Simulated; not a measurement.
# N2Ag2O2C2, r2SCAN: a self-consistent calculation at fixed positions

Program: an electronic-structure code (development build), plane waves with its own PAW datasets. The cell is strained, with displaced atoms. It was generated, and needn't be a real material.

## Input

Lengths are in Å, energies in eV and positions fractional. Keys for the starting density, mixing and convergence are left out.

```yaml
crystal:
  lattice:
    - [5.51671, -0.000346, 0.012283]
    - [-0.000403, 6.298593, 0.073646]
    - [0.007666, 0.039481, 3.508375]
  atoms:
    - { symbol: "N", position: [0.786943, 0.26194, 0.221896] }
    - { symbol: "N", position: [0.201507, 0.742822, 0.77181] }
    - { symbol: Ag, position: [0.993837, 0.998357, 0.001423] }
    - { symbol: Ag, position: [0.000905, 0.498356, 0.004465] }
    - { symbol: O, position: [0.37339, 0.253127, 0.449811] }
    - { symbol: O, position: [0.620392, 0.761234, 0.543019] }
    - { symbol: C, position: [0.574796, 0.24985, 0.318646] }
    - { symbol: C, position: [0.421906, 0.751689, 0.682043] }
kpoints:
  mp_grid: { grid: [3, 3, 5], shift: [0.5, 0.0, 0.0] }
magnetization:
  spin_polarized: false
scf:
  occupations: { method: fermi_dirac }
  lower_state_search: "off"
hamiltonian:
  pseudopotentials: { kind: paw }
  xc: r2scan
basis:
  ecutwfc: 500
```

## Result

- Free energy: -17614.8102 eV per cell, -2201.8513 eV per atom (its zero depends on the PAW datasets)
- Energy extrapolated to zero smearing: -17614.8102 eV per cell
- Valence electrons: 68
- k-points at the start of the run: 23
- Spin: not polarised

Electrons near each atom are the smooth valence density's integral over a sphere (radii in Å: N 1.02, Ag 1.40, O 0.95, C 1.06). The spheres may overlap, only waves up to 11 Å⁻¹ are summed, and the values aren't ionic charges.

| Atom | Electrons |
|---|---|
| N 1 | 5.39 |
| N 2 | 5.31 |
| Ag 3 | 17.99 |
| Ag 4 | 18.16 |
| O 5 | 5.97 |
| O 6 | 5.97 |
| C 7 | 5.45 |
| C 8 | 5.33 |

Long-wave Fourier components of the smooth valence density, as its integral over the cell times exp(-iG·r), in electrons:

| h k l | d, Å | Re | Im |
|---|---|---|---|
| 0 1 0 | 6.297 | -0.24 | -0.02 |
| 1 0 0 | 5.517 | 22.1 | 0.41 |
| 1 -1 0 | 4.150 | -3.65 | 0.65 |
| 1 1 0 | 4.149 | 2.94 | 1.05 |
| 0 0 1 | 3.508 | 17.8 | -0.71 |
| 0 2 0 | 3.149 | 5.65 | 1.61 |
| 0 1 1 | 3.095 | -13.6 | 0.31 |
| 0 1 -1 | 3.035 | 12.9 | -0.65 |
| 1 0 1 | 2.966 | 39.2 | 0.54 |
| 1 0 -1 | 2.954 | 26.4 | 0.75 |
| 2 0 0 | 2.758 | 20.3 | 0.44 |
| 1 -2 0 | 2.735 | 32.2 | 0.59 |
| 1 2 0 | 2.734 | 30.2 | 0.45 |
| 1 1 1 | 2.703 | 8.51 | 0.66 |

This state isn't known to be the ground state.
